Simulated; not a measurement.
# B2Ni8La2, PBE: a self-consistent calculation at fixed positions

Program: an electronic-structure code (development build), plane waves with its own PAW datasets. The cell is a slab in vacuum. It was generated, and needn't be a real material.

## Input

Lengths are in Å, energies in eV and positions fractional. Keys for the starting density, mixing and convergence are left out.

```yaml
crystal:
  lattice:
    - [5.344423, 0.0, 0.0]
    - [2.691373, -4.617294, 0.0]
    - [0.0, 0.0, 22.45531596]
  atoms:
    - { symbol: B, position: [0.321301, 0.332567, 0.45707153] }
    - { symbol: B, position: [0.667035, 0.668631, 0.45709872] }
    - { symbol: Ni, position: [0.499115, 0.493278, 0.37852952] }
    - { symbol: Ni, position: [0.00833, 0.496144, 0.38059194] }
    - { symbol: Ni, position: [0.50476, 0.990102, 0.37891798] }
    - { symbol: Ni, position: [0.502311, 0.986951, 0.53697095] }
    - { symbol: Ni, position: [0.994152, 0.499426, 0.53799339] }
    - { symbol: Ni, position: [0.488265, 0.489818, 0.53571614] }
    - { symbol: Ni, position: [0.344278, 0.312522, 0.61975881] }
    - { symbol: Ni, position: [0.680767, 0.641853, 0.61930371] }
    - { symbol: La, position: [0.99499, 0.99258, 0.45676287] }
    - { symbol: La, position: [0.007376, 0.97671, 0.62147048] }
kpoints:
  mp_grid: { grid: [4, 4, 1], shift: [0.5, 0.5, 0.0] }
magnetization:
  spin_polarized: false
scf:
  occupations: { method: cold, width: 0.1015 }
  lower_state_search: "off"
hamiltonian:
  pseudopotentials: { kind: paw }
  xc: pbe
efield:
  axis: 3
  dipole_correction: true
basis:
  ecutwfc: 420
```

## Result

- Free energy: -59526.4798 eV per cell, -4960.5400 eV per atom (its zero depends on the PAW datasets)
- Energy extrapolated to zero smearing: -59526.4815 eV per cell
- Valence electrons: 172
- k-points at the start of the run: 8
- Spin: not polarised

Electrons near each atom are the smooth valence density's integral over a sphere (radii in Å: B 1.15, Ni 1.38, La 1.40). The spheres may overlap, only waves up to 11 Å⁻¹ are summed, and the values aren't ionic charges.

| Atom | Electrons |
|---|---|
| B 1 | 2.47 |
| B 2 | 2.45 |
| Ni 3 | 17.32 |
| Ni 4 | 17.40 |
| Ni 5 | 17.35 |
| Ni 6 | 17.63 |
| Ni 7 | 17.64 |
| Ni 8 | 17.61 |
| Ni 9 | 17.47 |
| Ni 10 | 17.48 |
| La 11 | 8.27 |
| La 12 | 8.24 |

Long-wave Fourier components of the smooth valence density, as its integral over the cell times exp(-iG·r), in electrons:

| h k l | d, Å | Re | Im |
|---|---|---|---|
| 0 0 1 | 22.455 | -141 | 2.81 |
| 0 0 2 | 11.228 | 66.5 | -8.00 |
| 0 0 3 | 7.485 | 11.4 | 16.8 |
| 0 0 4 | 5.614 | -54.1 | -28.2 |
| 1 1 0 | 4.634 | -36.3 | 1.30 |
| 0 1 0 | 4.617 | -36.4 | -0.83 |
| 1 0 0 | 4.617 | -35.6 | 0.26 |
| 1 1 1 | 4.538 | 30.1 | -1.73 |
| 1 1 -1 | 4.538 | 28.6 | -0.53 |
| 0 1 1 | 4.523 | 30.3 | -0.09 |
| 0 1 -1 | 4.523 | 28.4 | 1.01 |
| 1 0 1 | 4.523 | 27.8 | 0.09 |
| 1 0 -1 | 4.523 | 29.4 | -0.41 |
| 0 0 5 | 4.491 | 47.6 | 38.7 |

This state isn't known to be the ground state.
